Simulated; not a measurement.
# CuB2O6Mg, PBE +U: a self-consistent calculation at fixed positions

Program: an electronic-structure code (development build), plane waves with its own PAW datasets. The cell is a known structure type with other elements put in, at an estimated volume. It was generated, and needn't be a real material.

## Input

Lengths are in Å, energies in eV and positions fractional. Keys for the starting density, mixing and convergence are left out.

```yaml
crystal:
  lattice:
    - [2.28124512, 3.9512315, 0.0]
    - [-2.28124512, 3.9512315, 0.0]
    - [-2.28124512, 1.31707379, 4.82388176]
  atoms:
    - { symbol: Cu, position: [0.5, 0.0, 0.5] }
    - { symbol: B, position: [0.27, 0.46, 0.81] }
    - { symbol: B, position: [0.73, 0.54, 0.19] }
    - { symbol: O, position: [0.524, 0.243, 0.735] }
    - { symbol: O, position: [0.233, 0.789, 0.735] }
    - { symbol: O, position: [0.978, 0.498, 0.735] }
    - { symbol: O, position: [0.476, 0.757, 0.265] }
    - { symbol: O, position: [0.767, 0.211, 0.265] }
    - { symbol: O, position: [0.022, 0.502, 0.265] }
    - { symbol: Mg, position: [0.0, 0.0, 0.0] }
kpoints:
  mp_grid: { grid: [5, 5, 4], shift: [0.0, 0.5, 0.0] }
magnetization:
  spin_polarized: false
scf:
  occupations: { method: fermi_dirac }
hamiltonian:
  pseudopotentials: { kind: paw }
  xc: pbe
  hubbard:
    projectors: all-electron-ortho-atomic
    sites: [{ species: Cu, l: d, u_eff: 1.5 }]
basis:
  ecutwfc: 420
```

## Result

- Free energy: -12263.5334 eV per cell, -1226.3533 eV per atom (its zero depends on the PAW datasets)
- Energy extrapolated to zero smearing: -12263.4437 eV per cell
- Valence electrons: 71
- k-points at the start of the run: 51
- Spin: not polarised

Electrons near each atom are the smooth valence density's integral over a sphere (radii in Å: Cu 1.40, B 1.15, O 0.95, Mg 1.40). The spheres may overlap, only waves up to 11 Å⁻¹ are summed, and the values aren't ionic charges.

| Atom | Electrons |
|---|---|
| Cu 1 | 18.70 |
| B 2 | 6.45 |
| B 3 | 6.45 |
| O 4 | 5.89 |
| O 5 | 5.89 |
| O 6 | 5.89 |
| O 7 | 5.89 |
| O 8 | 5.89 |
| O 9 | 5.89 |
| Mg 10 | 9.66 |

Eigenvalues of the Hubbard occupation matrices (for one spin):

- Cu 1 3d: 0.81 0.81 0.99 0.99 0.99

Long-wave Fourier components of the smooth valence density, as its integral over the cell times exp(-iG·r), in electrons:

| h k l | d, Å | Re | Im |
|---|---|---|---|
| 0 0 1 | 4.824 | -9.99 | 0.00 |
| 0 1 1 | 3.812 | -7.15 | 0.00 |
| 1 0 0 | 3.812 | -7.15 | 0.00 |
| 1 1 0 | 3.812 | -7.15 | 0.00 |
| 0 1 0 | 3.468 | 13.0 | 0.00 |
| 1 0 -1 | 3.468 | 13.0 | 0.00 |
| 1 1 1 | 3.468 | 13.0 | 0.00 |
| 0 1 2 | 2.668 | 27.8 | 0.00 |
| 1 1 -1 | 2.668 | 27.8 | 0.00 |
| 1 0 1 | 2.668 | 27.8 | 0.00 |
| 0 0 2 | 2.412 | -4.28 | 0.00 |
| 0 1 -1 | 2.335 | -6.99 | 0.00 |
| 1 0 -2 | 2.335 | -6.99 | 0.00 |
| 1 1 2 | 2.335 | -6.99 | 0.00 |

This state isn't known to be the ground state.
